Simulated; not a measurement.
# Dy3Pb3Au3, PBE +U: a self-consistent calculation at fixed positions

Program: an electronic-structure code (development build), plane waves with its own PAW datasets. The cell is a known structure type with other elements put in, at an estimated volume. It was generated, and needn't be a real material.

## Input

Lengths are in Å, energies in eV and positions fractional. Keys for the starting density, mixing and convergence are left out.

```yaml
crystal:
  lattice:
    - [3.97404048, 6.88323842, 0.0]
    - [-3.97404048, 6.88323842, 0.0]
    - [0.0, 0.0, 4.03505217]
  atoms:
    - { symbol: Dy, position: [0.585, 0.415, 0.5], spin: 5.0 }
    - { symbol: Dy, position: [0.415, 0.0, 0.5], spin: 5.0 }
    - { symbol: Dy, position: [0.0, 0.585, 0.5], spin: 5.0 }
    - { symbol: Pb, position: [0.245, 0.755, 0.0] }
    - { symbol: Pb, position: [0.755, 0.0, 0.0] }
    - { symbol: Pb, position: [0.0, 0.245, 0.0] }
    - { symbol: Au, position: [0.0, 0.0, 0.5] }
    - { symbol: Au, position: [0.3333, 0.3334, 0.0] }
    - { symbol: Au, position: [0.6667, 0.6666, 0.0] }
kpoints:
  mp_grid: { grid: [3, 3, 5], shift: [0.0, 0.0, 0.0] }
magnetization:
  spin_polarized: true
scf:
  occupations: { method: fermi_dirac }
hamiltonian:
  pseudopotentials: { kind: paw }
  xc: pbe
  hubbard:
    projectors: all-electron-ortho-atomic
    sites: [{ species: Dy, l: f, u: 2.81, j: 0.5 }]
basis:
  ecutwfc: 420
```

## Result

- Free energy: -106988.7445 eV per cell, -11887.6383 eV per atom (its zero depends on the PAW datasets)
- Energy extrapolated to zero smearing: -106988.5828 eV per cell
- Valence electrons: 159
- k-points at the start of the run: 23 (the crystal's symmetry wasn't imposed)
- Spin: collinear
- Total spin moment of the cell: about 13.4 μB

Electrons near each atom are the smooth valence density's integral over a sphere (radii in Å: Dy 1.40, Pb 1.40, Au 1.40). The spheres may overlap, only waves up to 11 Å⁻¹ are summed, and the values aren't ionic charges. The spin moments are the program's own, from other spheres that don't overlap.

| Atom | Electrons | Spin moment, μB |
|---|---|---|
| Dy 1 | 17.82 | 4.39 |
| Dy 2 | 17.82 | 4.39 |
| Dy 3 | 17.82 | 4.39 |
| Pb 4 | 12.15 | 0.00 |
| Pb 5 | 12.16 | 0.00 |
| Pb 6 | 12.15 | 0.00 |
| Au 7 | 18.04 | 0.00 |
| Au 8 | 17.90 | 0.00 |
| Au 9 | 17.90 | 0.00 |

Long-wave Fourier components of the smooth valence density, as the integral over the cell of the density times exp(-iG·r), in electrons:

| h k l | d, Å | Re | Im |
|---|---|---|---|
| 0 0 1 | 4.035 | -1.75 | 0.00 |
| 1 -1 0 | 3.974 | 15.5 | -9.79 |
| 1 2 0 | 3.974 | 15.5 | -9.79 |
| 2 1 0 | 3.974 | 15.5 | 9.79 |
| 0 1 1 | 3.481 | -7.16 | 0.00 |
| 0 1 -1 | 3.481 | -7.18 | 0.00 |
| 1 0 1 | 3.481 | -7.15 | 0.00 |
| 1 0 -1 | 3.481 | -7.17 | 0.00 |
| 1 1 1 | 3.481 | -7.17 | 0.00 |
| 1 1 -1 | 3.481 | -7.16 | 0.00 |
| 0 2 0 | 3.442 | 18.6 | 0.00 |
| 2 0 0 | 3.442 | 18.5 | 0.00 |
| 2 2 0 | 3.442 | 18.5 | 0.00 |
| 1 -1 1 | 2.831 | 19.5 | 36.6 |

This state isn't known to be the ground state. An open f shell has many self-consistent states, and a run often ends in a higher one.
